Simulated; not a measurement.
# Hg4Zn4Br4S4, a composed functional: a self-consistent calculation at fixed positions

Program: an electronic-structure code (development build), plane waves with its own PAW datasets. The cell is a known structure type with other elements put in, at an estimated volume, with no exact symmetry. It was generated, and needn't be a real material.

## Input

Lengths are in Å, energies in eV and positions fractional. Keys for the starting density, mixing and convergence are left out.

```yaml
crystal:
  lattice:
    - [9.11470775, 0.0275935, -0.02577736]
    - [4.52921137, -9.19954104, -0.04329069]
    - [0.01319848, -0.01526246, -4.6689828]
  atoms:
    - { symbol: Hg, position: [0.731678, 0.999574, 0.474981] }
    - { symbol: Hg, position: [0.275815, 0.003505, 0.504302] }
    - { symbol: Hg, position: [0.867899, 0.293596, 0.505938] }
    - { symbol: Hg, position: [0.121457, 0.73301, 0.475472] }
    - { symbol: Zn, position: [0.605366, 0.283026, 0.050157] }
    - { symbol: Zn, position: [0.42456, 0.715664, 0.019031] }
    - { symbol: Zn, position: [0.882865, 0.706628, 0.967086] }
    - { symbol: Zn, position: [0.126655, 0.294212, 0.011757] }
    - { symbol: Br, position: [0.769163, 0.497862, 0.012273] }
    - { symbol: Br, position: [0.273789, 0.483721, 0.0026] }
    - { symbol: Br, position: [0.529638, 0.983261, 0.97697] }
    - { symbol: Br, position: [0.98714, 0.004478, 0.005285] }
    - { symbol: S, position: [0.598849, 0.243818, 0.464528] }
    - { symbol: S, position: [0.39293, 0.742133, 0.488408] }
    - { symbol: S, position: [0.860909, 0.752256, 0.502214] }
    - { symbol: S, position: [0.104437, 0.265635, 0.532164] }
kpoints:
  mp_grid: { grid: [3, 2, 4], shift: [0.0, 0.5, 0.5] }
magnetization:
  spin_polarized: false
scf:
  occupations: { method: fermi_dirac }
  lower_state_search: "off"
hamiltonian:
  pseudopotentials: { kind: paw }
  xc:
    exchange: { pbe: { weight: 1.0, kappa: 1.078, mu: 0.13 } }
    correlation: pbe
basis:
  ecutwfc: 420
```

## Result

- Free energy: -82258.5692 eV per cell, -5141.1606 eV per atom (its zero depends on the PAW datasets)
- Energy extrapolated to zero smearing: -82258.4632 eV per cell
- Valence electrons: 180
- k-points at the start of the run: 12
- Spin: not polarised

Electrons near each atom are the smooth valence density's integral over a sphere (radii in Å: Hg 1.40, Zn 1.40, Br 1.40, S 1.32). The spheres may overlap, only waves up to 11 Å⁻¹ are summed, and the values aren't ionic charges.

| Atom | Electrons |
|---|---|
| Hg 1 | 18.79 |
| Hg 2 | 18.57 |
| Hg 3 | 18.83 |
| Hg 4 | 18.60 |
| Zn 5 | 11.42 |
| Zn 6 | 11.18 |
| Zn 7 | 11.21 |
| Zn 8 | 11.18 |
| Br 9 | 6.04 |
| Br 10 | 6.01 |
| Br 11 | 6.02 |
| Br 12 | 6.00 |
| S 13 | 5.62 |
| S 14 | 5.39 |
| S 15 | 5.60 |
| S 16 | 5.81 |

Long-wave Fourier components of the smooth valence density, as its integral over the cell times exp(-iG·r), in electrons:

| h k l | d, Å | Re | Im |
|---|---|---|---|
| 0 1 0 | 9.213 | 19.1 | 0.00 |
| 1 0 0 | 8.190 | 17.2 | 4.52 |
| 1 1 0 | 8.150 | 10.3 | -0.73 |
| 1 -1 0 | 5.108 | -27.9 | 0.33 |
| 1 2 0 | 5.079 | -27.6 | 4.28 |
| 0 0 1 | 4.669 | -21.8 | -7.21 |
| 0 2 0 | 4.606 | -30.3 | 6.31 |
| 2 1 0 | 4.557 | -35.1 | 1.22 |
| 0 1 1 | 4.176 | -34.9 | -0.67 |
| 0 1 -1 | 4.154 | -31.9 | 0.46 |
| 2 0 0 | 4.095 | -18.8 | 1.40 |
| 2 2 0 | 4.075 | -32.0 | 3.30 |
| 1 1 1 | 4.065 | -9.82 | -6.28 |
| 1 0 1 | 4.060 | -17.1 | 4.67 |

This state isn't known to be the ground state.
